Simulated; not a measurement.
# Ba2PdO3, PBE with spin-orbit coupling: a self-consistent calculation at fixed positions

Program: an electronic-structure code (development build), plane waves with its own PAW datasets. The cell is strained, with displaced atoms. It was generated, and needn't be a real material.

## Input

Lengths are in Å, energies in eV and positions fractional. Keys for the starting density, mixing and convergence are left out.

```yaml
crystal:
  lattice:
    - [-0.005329, 0.002623, 3.851843]
    - [-0.002325, -4.086162, -0.002789]
    - [6.681496, 2.045569, -1.933788]
  atoms:
    - { symbol: Ba, position: [0.322881, 0.343552, 0.733433] }
    - { symbol: Ba, position: [0.682022, 0.686885, 0.297506] }
    - { symbol: Pd, position: [0.044529, 0.046292, 0.020006], spin: 1, spin_axis: [0.92155, 0.28214, -0.26672] }
    - { symbol: O, position: [0.010631, 0.435924, 0.021921] }
    - { symbol: O, position: [0.09433, 0.110015, 0.28454] }
    - { symbol: O, position: [0.80226, 0.814863, 0.710277] }
kpoints:
  mp_grid: { grid: [5, 5, 3], shift: [0.5, 0.0, 0.0] }
magnetization:
  noncollinear: true
  spin_orbit: true
scf:
  occupations: { method: methfessel_paxton, width: 0.0678 }
hamiltonian:
  pseudopotentials: { kind: paw_fr }
  xc: pbe
basis:
  ecutwfc: 420
```

## Result

- Free energy: -20586.4744 eV per cell, -3431.0791 eV per atom (its zero depends on the PAW datasets)
- Energy extrapolated to zero smearing: -20586.4744 eV per cell
- Valence electrons: 56
- k-points at the start of the run: 75
- Spin: spinor wavefunctions, with every site's spin moment under 0.01 μB

Electrons near each atom are the smooth valence density's integral over a sphere (radii in Å: Ba 1.40, Pd 1.40, O 0.95). The spheres may overlap, only waves up to 11 Å⁻¹ are summed, and the values aren't ionic charges.

| Atom | Electrons |
|---|---|
| Ba 1 | 7.43 |
| Ba 2 | 7.49 |
| Pd 3 | 18.77 |
| O 4 | 6.02 |
| O 5 | 5.74 |
| O 6 | 5.59 |

Long-wave Fourier components of the smooth valence density, as its integral over the cell times exp(-iG·r), in electrons:

| h k l | d, Å | Re | Im |
|---|---|---|---|
| 0 0 1 | 6.678 | 16.1 | -2.54 |
| 0 1 -1 | 3.909 | 7.71 | -3.49 |
| 0 1 0 | 3.906 | 9.61 | -3.93 |
| 1 0 -1 | 3.704 | 16.5 | -0.42 |
| 1 0 0 | 3.698 | 19.4 | -1.93 |
| 0 0 2 | 3.339 | 0.45 | -3.19 |
| 0 1 -2 | 3.012 | 5.48 | -4.43 |
| 0 1 1 | 3.009 | 4.70 | -9.24 |
| 1 0 -2 | 2.917 | 12.6 | -0.91 |
| 1 0 1 | 2.909 | 13.2 | -8.75 |
| 1 -1 0 | 2.805 | 21.7 | 3.27 |
| 1 1 -1 | 2.801 | 18.8 | -2.24 |
| 1 -1 -1 | 2.587 | 3.39 | 2.37 |
| 1 1 -2 | 2.586 | 5.91 | -6.20 |

This state isn't known to be the ground state.
